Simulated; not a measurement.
# Co2Sb2S2, PBE: a self-consistent calculation at fixed positions

Program: an electronic-structure code (development build), plane waves with its own PAW datasets. The cell matches entry 9004093 of the Crystallography Open Database, at 0.986 times its volume per atom.

## Input

Lengths are in Å, energies in eV and positions fractional. Keys for the starting density, mixing and convergence are left out.

```yaml
crystal:
  lattice:
    - [4.849494, 0.0, 0.0]
    - [0.0, 5.823771, 0.0]
    - [0.0, 0.0, 3.590596]
  atoms:
    - { symbol: Co, position: [0.2806, 0.0, 0.0] }
    - { symbol: Co, position: [0.7194, 0.5, 0.5] }
    - { symbol: Sb, position: [0.0412, 0.374, 0.0] }
    - { symbol: Sb, position: [0.9588, 0.874, 0.5] }
    - { symbol: S, position: [0.454, 0.6337, 0.0] }
    - { symbol: S, position: [0.546, 0.1337, 0.5] }
kpoints:
  mp_grid: { grid: [4, 3, 5], shift: [0.0, 0.0, 0.5] }
magnetization:
  spin_polarized: false
scf:
  occupations: { method: cold, width: 0.0148 }
  lower_state_search: "off"
hamiltonian:
  pseudopotentials: { kind: paw }
  xc: pbe
basis:
  ecutwfc: 420
```

## Result

- Free energy: -25027.4755 eV per cell, -4171.2459 eV per atom (its zero depends on the PAW datasets)
- Energy extrapolated to zero smearing: -25027.4755 eV per cell
- Valence electrons: 76
- k-points at the start of the run: 18
- Spin: not polarised

Electrons near each atom are the smooth valence density's integral over a sphere (radii in Å: Co 1.39, Sb 1.40, S 1.32). The spheres may overlap, only waves up to 11 Å⁻¹ are summed, and the values aren't ionic charges.

| Atom | Electrons |
|---|---|
| Co 1 | 17.15 |
| Co 2 | 17.15 |
| Sb 3 | 13.25 |
| Sb 4 | 13.25 |
| S 5 | 5.46 |
| S 6 | 5.46 |

Long-wave Fourier components of the smooth valence density, as its integral over the cell times exp(-iG·r), in electrons:

| h k l | d, Å | Re | Im |
|---|---|---|---|
| 1 0 0 | 4.849 | 8.89 | 0.00 |
| 1 1 0 | 3.727 | -2.30 | -22.3 |
| 1 -1 0 | 3.727 | 2.30 | -22.3 |
| 0 1 1 | 3.056 | 9.34 | -8.83 |
| 0 1 -1 | 3.056 | 9.34 | -8.83 |
| 0 2 0 | 2.912 | 24.2 | 12.4 |
| 1 0 1 | 2.886 | 0.00 | -30.1 |
| 1 0 -1 | 2.886 | 0.00 | -30.1 |
| 1 1 1 | 2.586 | -12.4 | -13.4 |
| 1 1 -1 | 2.586 | -12.4 | -13.4 |
| 1 -1 1 | 2.586 | -12.4 | 13.4 |
| 1 -1 -1 | 2.586 | -12.4 | 13.4 |
| 1 2 0 | 2.496 | -4.05 | 17.8 |
| 1 -2 0 | 2.496 | -4.05 | -17.8 |

This state isn't known to be the ground state.
